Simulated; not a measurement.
# Ge2HgAu4, a composed functional: a self-consistent calculation at fixed positions

Program: an electronic-structure code (development build), plane waves with its own PAW datasets. The cell is a known structure type with other elements put in, at an estimated volume, with no exact symmetry. It was generated, and needn't be a real material.

## Input

Lengths are in Å, energies in eV and positions fractional. Keys for the starting density, mixing and convergence are left out.

```yaml
crystal:
  lattice:
    - [0.07694141, 5.35491074, 0.12363709]
    - [5.59994921, 0.07694141, -0.08502042]
    - [2.92345278, 2.59230892, -5.4674281]
  atoms:
    - { symbol: Ge, position: [0.740748, 0.244468, 0.507964] }
    - { symbol: Hg, position: [0.000694, 0.023187, 0.996304] }
    - { symbol: Au, position: [0.373931, 0.425942, 0.723978] }
    - { symbol: Au, position: [0.598631, 0.103155, 0.25632] }
    - { symbol: Au, position: [0.914185, 0.862904, 0.7384] }
    - { symbol: Au, position: [0.119512, 0.631794, 0.270757] }
    - { symbol: Ge, position: [0.510954, 0.49706, 0.00712] }
kpoints:
  mp_grid: { grid: [4, 4, 4], shift: [0.5, 0.0, 0.0] }
magnetization:
  spin_polarized: false
scf:
  occupations: { method: fermi_dirac }
  lower_state_search: "off"
hamiltonian:
  pseudopotentials: { kind: paw }
  xc: { exchange: { b88: 0.14, pbe: 0.86 }, correlation: lyp }
basis:
  ecutwfc: 420
```

## Result

- Free energy: -74956.5511 eV per cell, -10708.0787 eV per atom (its zero depends on the PAW datasets)
- Energy extrapolated to zero smearing: -74956.5099 eV per cell
- Valence electrons: 124
- k-points at the start of the run: 32
- Spin: not polarised

Electrons near each atom are the smooth valence density's integral over a sphere (radii in Å: Ge 1.40, Hg 1.40, Au 1.40). The spheres may overlap, only waves up to 11 Å⁻¹ are summed, and the values aren't ionic charges.

| Atom | Electrons |
|---|---|
| Ge 1 | 13.09 |
| Hg 2 | 19.12 |
| Au 3 | 17.97 |
| Au 4 | 18.11 |
| Au 5 | 18.00 |
| Au 6 | 18.00 |
| Ge 7 | 13.25 |

Long-wave Fourier components of the smooth valence density, as its integral over the cell times exp(-iG·r), in electrons:

| h k l | d, Å | Re | Im |
|---|---|---|---|
| 0 0 1 | 5.480 | 10.5 | 0.36 |
| 0 1 1 | 5.049 | 4.27 | 3.71 |
| 0 1 0 | 4.921 | 2.96 | -7.52 |
| 1 0 0 | 4.897 | 5.13 | 7.85 |
| 1 0 1 | 4.722 | 5.96 | -3.99 |
| 1 1 1 | 3.924 | 14.4 | 1.81 |
| 1 -1 0 | 3.812 | 13.1 | -0.55 |
| 1 -1 -1 | 3.212 | 33.7 | -46.3 |
| 1 1 0 | 3.209 | 35.2 | 46.7 |
| 1 1 2 | 3.173 | 32.1 | -51.1 |
| 0 1 2 | 3.105 | 1.00 | -14.6 |
| 1 0 -1 | 3.084 | 2.83 | -11.0 |
| 1 -1 1 | 3.052 | 29.9 | 46.3 |
| 0 1 -1 | 3.016 | 5.98 | 10.4 |

This state isn't known to be the ground state.
